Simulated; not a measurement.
# ReAg2Cl6, a composed functional: a self-consistent calculation at fixed positions

Program: an electronic-structure code (development build), plane waves with its own PAW datasets. The cell is strained, with displaced atoms. It was generated, and needn't be a real material.

## Input

Lengths are in Å, energies in eV and positions fractional. Keys for the starting density, mixing and convergence are left out.

```yaml
crystal:
  lattice:
    - [6.471269, 0.042299, 0.03304]
    - [-3.199002, 5.424716, 0.130895]
    - [-3.195392, 1.938559, 5.540156]
  atoms:
    - { symbol: Re, position: [0.508523, 0.526085, 0.491421] }
    - { symbol: Ag, position: [0.798068, 0.235737, 0.344135] }
    - { symbol: Ag, position: [0.245768, 0.747538, 0.737233] }
    - { symbol: Cl, position: [0.375422, 0.252512, 0.278268] }
    - { symbol: Cl, position: [0.726857, 0.781214, 0.273996] }
    - { symbol: Cl, position: [0.168846, 0.658643, 0.233372] }
    - { symbol: Cl, position: [0.660186, 0.710321, 0.773982] }
    - { symbol: Cl, position: [0.250386, 0.116569, 0.738165] }
    - { symbol: Cl, position: [0.832476, 0.336361, 0.766581] }
kpoints:
  mp_grid: { grid: [4, 4, 3], shift: [0.0, 0.5, 0.0] }
magnetization:
  spin_polarized: false
scf:
  occupations: { method: fermi_dirac }
  lower_state_search: "off"
hamiltonian:
  pseudopotentials: { kind: paw }
  xc: { exchange: r2scan, correlation: pbesol }
basis:
  ecutwfc: 500
```

## Result

- Free energy: -32642.1789 eV per cell, -3626.9088 eV per atom (its zero depends on the PAW datasets)
- Energy extrapolated to zero smearing: -32642.0559 eV per cell
- Valence electrons: 95
- k-points at the start of the run: 24
- Spin: not polarised

Electrons near each atom are the smooth valence density's integral over a sphere (radii in Å: Re 1.40, Ag 1.40, Cl 1.28). The spheres may overlap, only waves up to 11 Å⁻¹ are summed, and the values aren't ionic charges.

| Atom | Electrons |
|---|---|
| Re 1 | 14.11 |
| Ag 2 | 17.83 |
| Ag 3 | 17.96 |
| Cl 4 | 6.32 |
| Cl 5 | 6.61 |
| Cl 6 | 6.33 |
| Cl 7 | 6.32 |
| Cl 8 | 6.35 |
| Cl 9 | 6.29 |

Long-wave Fourier components of the smooth valence density, as its integral over the cell times exp(-iG·r), in electrons:

| h k l | d, Å | Re | Im |
|---|---|---|---|
| 0 0 1 | 5.501 | -22.9 | 2.27 |
| 1 0 0 | 5.356 | -8.95 | 0.51 |
| 1 -1 -1 | 5.274 | -10.6 | 0.82 |
| 0 1 0 | 5.087 | -12.5 | 3.30 |
| 0 1 1 | 4.657 | -12.3 | 7.85 |
| 1 0 -1 | 4.555 | -11.8 | -5.61 |
| 1 -1 0 | 4.555 | -12.5 | 3.03 |
| 1 0 1 | 3.378 | 26.6 | -7.18 |
| 1 -1 -2 | 3.337 | 27.4 | 7.74 |
| 2 -1 -1 | 3.235 | 25.4 | -1.48 |
| 0 1 -1 | 3.206 | 25.8 | 4.94 |
| 1 1 0 | 3.181 | 26.6 | -6.83 |
| 1 -2 -1 | 3.146 | 24.2 | 2.39 |
| 0 1 2 | 2.891 | 6.58 | -7.31 |

This state isn't known to be the ground state.
